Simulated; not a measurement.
# Re2F, PBE: a self-consistent calculation at fixed positions

Program: an electronic-structure code (development build), plane waves with its own PAW datasets. The cell is a crystal's, with a point defect. It was generated, and needn't be a real material.

## Input

Lengths are in Å, energies in eV and positions fractional. Keys for the starting density, mixing and convergence are left out.

```yaml
crystal:
  lattice:
    - [-2.221442, 0.010279, 2.234009]
    - [2.208056, 0.015075, 2.220622]
    - [0.004796, 4.467117, 0.025354]
  atoms:
    - { symbol: Re, position: [0.974965, 0.040048, 0.508292] }
    - { symbol: Re, position: [0.520893, 0.550643, 0.991597] }
    - { symbol: F, position: [0.479622, 0.483641, 0.542133] }
kpoints:
  mp_grid: { grid: [6, 6, 4], shift: [0.5, 0.0, 0.0] }
magnetization:
  spin_polarized: false
scf:
  occupations: { method: fermi_dirac }
  lower_state_search: "off"
hamiltonian:
  pseudopotentials: { kind: paw }
  xc: pbe
basis:
  ecutwfc: 420
```

## Result

- Free energy: -22536.7031 eV per cell, -7512.2344 eV per atom (its zero depends on the PAW datasets)
- Energy extrapolated to zero smearing: -22536.6347 eV per cell
- Valence electrons: 37
- k-points at the start of the run: 72
- Spin: not polarised

Electrons near each atom are the smooth valence density's integral over a sphere (radii in Å: Re 1.40, F 0.96). The spheres may overlap, only waves up to 11 Å⁻¹ are summed, and the values aren't ionic charges.

| Atom | Electrons |
|---|---|
| Re 1 | 13.44 |
| Re 2 | 13.29 |
| F 3 | 6.84 |

Long-wave Fourier components of the smooth valence density, as its integral over the cell times exp(-iG·r), in electrons:

| h k l | d, Å | Re | Im |
|---|---|---|---|
| 0 0 1 | 4.467 | -5.75 | 2.74 |
| 1 0 0 | 3.150 | -5.21 | 1.82 |
| 0 1 0 | 3.131 | -5.02 | -0.01 |
| 1 0 1 | 2.582 | -8.78 | -0.85 |
| 0 1 1 | 2.576 | -8.27 | 3.03 |
| 1 0 -1 | 2.567 | -8.79 | 1.67 |
| 0 1 -1 | 2.553 | -8.30 | 5.48 |
| 0 0 2 | 2.233 | 14.7 | -2.11 |
| 1 1 0 | 2.227 | 14.5 | -1.90 |
| 1 -1 0 | 2.215 | 14.5 | 3.29 |
| 1 1 1 | 2.002 | -4.21 | -0.91 |
| 1 -1 -1 | 1.986 | -3.31 | -2.59 |
| 1 1 -1 | 1.984 | -4.00 | -3.83 |
| 1 -1 1 | 1.982 | -3.66 | 0.44 |

This state isn't known to be the ground state.
